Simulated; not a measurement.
# Ca3Hf, a composed functional: a self-consistent calculation at fixed positions

Program: an electronic-structure code (development build), plane waves with its own PAW datasets. The cell is a known structure type with other elements put in, then strained and with its atoms displaced. It was generated, and needn't be a real material.

## Input

Lengths are in Å, energies in eV and positions fractional. Keys for the starting density, mixing and convergence are left out.

```yaml
crystal:
  lattice:
    - [4.552789, -0.086406, -0.04371]
    - [-0.086406, 4.475873, 0.063408]
    - [-0.04371, 0.063408, 4.603251]
  atoms:
    - { symbol: Ca, position: [0.002168, 0.505298, 0.517005] }
    - { symbol: Ca, position: [0.469992, 0.004216, 0.468745] }
    - { symbol: Ca, position: [0.470455, 0.521665, 0.965819] }
    - { symbol: Hf, position: [0.963309, 0.97529, 0.998531] }
kpoints:
  mp_grid: { grid: [2, 2, 2], shift: [0, 0, 0] }
magnetization:
  spin_polarized: false
scf:
  occupations: { method: fermi_dirac }
hamiltonian:
  pseudopotentials: { kind: paw }
  xc:
    exchange: pbe
    correlation: pbe
    exx: { coeff: 0.423, omega: 0.217 }
basis:
  ecutwfc: 420
```

## Result

The hybrid ran on the mesh above. Its free energy and density were then corrected to a 4×4×4 mesh, by adding the change that a PBE run showed between the two meshes.

- Free energy: -21170.9023 eV per cell, -5292.7256 eV per atom (its zero depends on the PAW datasets)
- Valence electrons: 56
- k-points at the start of the run: 8
- Spin: not polarised

Electrons near each atom are the smooth valence density's integral over a sphere (radii in Å: Ca 1.40, Hf 1.40). The spheres may overlap, only waves up to 11 Å⁻¹ are summed, and the values aren't ionic charges.

| Atom | Electrons |
|---|---|
| Ca 1 | 8.70 |
| Ca 2 | 8.70 |
| Ca 3 | 8.71 |
| Hf 4 | 23.96 |

Long-wave Fourier components of the smooth valence density, as its integral over the cell times exp(-iG·r), in electrons:

| h k l | d, Å | Re | Im |
|---|---|---|---|
| 0 0 1 | 4.601 | 14.0 | 1.12 |
| 1 0 0 | 4.550 | 13.6 | 2.02 |
| 0 1 0 | 4.472 | 13.8 | 4.38 |
| 1 0 -1 | 3.265 | 11.8 | 3.52 |
| 0 1 1 | 3.252 | 12.0 | 0.73 |
| 1 -1 0 | 3.252 | 12.0 | 1.83 |
| 1 0 1 | 3.206 | 11.7 | 4.84 |
| 0 1 -1 | 3.164 | 12.3 | 6.18 |
| 1 1 0 | 3.131 | 10.7 | 6.26 |
| 1 -1 -1 | 2.698 | 30.9 | 2.31 |
| 1 -1 1 | 2.615 | 29.2 | 5.35 |
| 1 1 1 | 2.596 | 28.4 | 8.22 |
| 1 1 -1 | 2.580 | 28.9 | 5.06 |
| 0 0 2 | 2.301 | 26.2 | 2.84 |

This state isn't known to be the ground state.
